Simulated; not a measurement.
# Bi7Fe2S14, a composed functional: a self-consistent calculation at fixed positions

Program: an electronic-structure code (development build), plane waves with its own PAW datasets. The cell is a crystal's, with a point defect. It was generated, and needn't be a real material.

## Input

Lengths are in Å, energies in eV and positions fractional. Keys for the starting density, mixing and convergence are left out.

```yaml
crystal:
  lattice:
    - [-0.041476, 7.989665, -0.003254]
    - [6.408607, -2.030765, -0.008389]
    - [2.939596, 3.984184, -11.526305]
  atoms:
    - { symbol: Bi, position: [0.041745, 0.238463, 0.074801] }
    - { symbol: Bi, position: [0.548348, 0.263362, 0.055763] }
    - { symbol: Bi, position: [0.450707, 0.754563, 0.935766] }
    - { symbol: Bi, position: [0.970241, 0.719884, 0.932479] }
    - { symbol: Bi, position: [0.996755, 0.634732, 0.346329] }
    - { symbol: Bi, position: [0.000856, 0.366994, 0.658351] }
    - { symbol: Bi, position: [0.510874, 0.383715, 0.653166] }
    - { symbol: Fe, position: [0.245027, 0.011544, 0.489634] }
    - { symbol: Fe, position: [0.761578, 0.039965, 0.49686] }
    - { symbol: S, position: [0.321994, 0.935682, 0.31755] }
    - { symbol: S, position: [0.846194, 0.935922, 0.330807] }
    - { symbol: S, position: [0.172547, 0.044625, 0.699303] }
    - { symbol: S, position: [0.672256, 0.040994, 0.682075] }
    - { symbol: S, position: [0.192759, 0.504562, 0.854707] }
    - { symbol: S, position: [0.697027, 0.51521, 0.845237] }
    - { symbol: S, position: [0.307172, 0.503443, 0.128661] }
    - { symbol: S, position: [0.816483, 0.517441, 0.15044] }
    - { symbol: S, position: [0.411074, 0.697698, 0.541893] }
    - { symbol: S, position: [0.911822, 0.689869, 0.556622] }
    - { symbol: S, position: [0.089915, 0.327577, 0.458531] }
    - { symbol: S, position: [0.579359, 0.296716, 0.470537] }
    - { symbol: S, position: [0.235845, 0.003566, 0.009408] }
    - { symbol: S, position: [0.763738, 0.003592, 0.003243] }
kpoints:
  mp_grid: { grid: [3, 3, 2], shift: [0.0, 0.5, 0.5] }
magnetization:
  spin_polarized: false
scf:
  occupations: { method: cold, width: 0.0221 }
  lower_state_search: "off"
hamiltonian:
  pseudopotentials: { kind: paw }
  xc: { exchange: r2scan, correlation: pbesol }
total_charge: 1
basis:
  ecutwfc: 500
```

## Result

- Free energy: -108689.2126 eV per cell, -4725.6179 eV per atom (its zero depends on the PAW datasets)
- Energy extrapolated to zero smearing: -108689.2126 eV per cell
- Valence electrons: 220
- k-points at the start of the run: 9
- Spin: not polarised

Electrons near each atom are the smooth valence density's integral over a sphere (radii in Å: Bi 1.40, Fe 1.40, S 1.32). The spheres may overlap, only waves up to 11 Å⁻¹ are summed, and the values aren't ionic charges.

| Atom | Electrons |
|---|---|
| Bi 1 | 12.61 |
| Bi 2 | 12.56 |
| Bi 3 | 12.63 |
| Bi 4 | 12.62 |
| Bi 5 | 12.62 |
| Bi 6 | 12.61 |
| Bi 7 | 12.66 |
| Fe 8 | 15.12 |
| Fe 9 | 15.39 |
| S 10 | 5.21 |
| S 11 | 5.20 |
| S 12 | 5.19 |
| S 13 | 5.29 |
| S 14 | 5.28 |
| S 15 | 5.26 |
| S 16 | 5.37 |
| S 17 | 5.20 |
| S 18 | 5.05 |
| S 19 | 5.29 |
| S 20 | 5.31 |
| S 21 | 5.32 |
| S 22 | 5.36 |
| S 23 | 5.25 |

Long-wave Fourier components of the smooth valence density, as its integral over the cell times exp(-iG·r), in electrons:

| h k l | d, Å | Re | Im |
|---|---|---|---|
| 0 0 1 | 11.520 | -8.89 | 12.0 |
| 1 0 1 | 7.373 | -9.20 | -14.6 |
| 1 0 0 | 7.042 | 16.8 | -0.69 |
| 0 1 0 | 6.194 | 2.31 | -10.4 |
| 0 1 1 | 6.133 | -15.3 | -1.27 |
| 1 -1 0 | 5.844 | -10.4 | -10.5 |
| 0 0 2 | 5.760 | 56.3 | -9.62 |
| 1 0 2 | 5.617 | -2.83 | 10.0 |
| 1 -1 1 | 5.382 | -2.95 | 8.36 |
| 1 0 -1 | 5.198 | -5.41 | 8.64 |
| 1 -1 -1 | 5.057 | 10.9 | 0.01 |
| 0 1 -1 | 4.963 | -21.4 | 17.3 |
| 0 1 2 | 4.869 | -20.0 | 6.17 |
| 1 1 1 | 4.287 | 6.40 | 1.28 |

This state isn't known to be the ground state.
